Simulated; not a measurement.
# I2, a composed functional: a self-consistent calculation at fixed positions

Program: an electronic-structure code (development build), plane waves with its own PAW datasets. The cell is a known structure type with other elements put in, at an estimated volume. It was generated, and needn't be a real material.

## Input

Lengths are in Å, energies in eV and positions fractional. Keys for the starting density, mixing and convergence are left out.

```yaml
crystal:
  lattice:
    - [1.801182, 3.119738, 0.0]
    - [-1.801182, 3.119738, 0.0]
    - [0.0, 0.0, 6.793614]
  atoms:
    - { symbol: I, position: [0.33333, 0.33334, 0.25] }
    - { symbol: I, position: [0.66666, 0.66667, 0.75] }
kpoints:
  mp_grid: { grid: [4, 4, 2], shift: [0, 0, 0] }
magnetization:
  spin_polarized: false
scf:
  occupations: { method: fermi_dirac }
hamiltonian:
  pseudopotentials: { kind: paw }
  xc: { exchange: pbe, correlation: pbe, exx: { coeff: 0.382 } }
basis:
  ecutwfc: 420
```

## Result

The hybrid ran on the mesh above. Its free energy and density were then corrected to a 6×6×3 mesh, by adding the change that a PBE run showed between the two meshes.

- Free energy: -15035.6575 eV per cell, -7517.8288 eV per atom (its zero depends on the PAW datasets)
- Valence electrons: 34
- k-points at the start of the run: 8
- Spin: not polarised

Electrons near each atom are the smooth valence density's integral over a sphere (radii in Å: I 1.40). The spheres may overlap, only waves up to 11 Å⁻¹ are summed, and the values aren't ionic charges.

| Atom | Electrons |
|---|---|
| I 1 | 14.86 |
| I 2 | 14.86 |

Long-wave Fourier components of the smooth valence density, as its integral over the cell times exp(-iG·r), in electrons:

| h k l | d, Å | Re | Im |
|---|---|---|---|
| 0 0 2 | 3.397 | -21.9 | 0.00 |
| 0 1 0 | 3.120 | -10.4 | 0.00 |
| 1 1 0 | 3.120 | -10.4 | 0.00 |
| 1 0 0 | 3.120 | -10.4 | 0.00 |
| 0 1 1 | 2.835 | -16.5 | 0.00 |
| 0 1 -1 | 2.835 | 16.5 | 0.00 |
| 1 1 1 | 2.835 | 16.5 | 0.00 |
| 1 1 -1 | 2.835 | -16.5 | 0.00 |
| 1 0 1 | 2.835 | -16.5 | 0.00 |
| 1 0 -1 | 2.835 | 16.5 | 0.00 |
| 0 1 2 | 2.298 | 7.63 | 0.00 |
| 0 1 -2 | 2.298 | 7.63 | 0.00 |
| 1 1 2 | 2.298 | 7.63 | 0.00 |
| 1 1 -2 | 2.298 | 7.63 | 0.00 |

A later search on this cell and these settings reached a state 12 meV per atom lower, so the state above isn't the ground state.
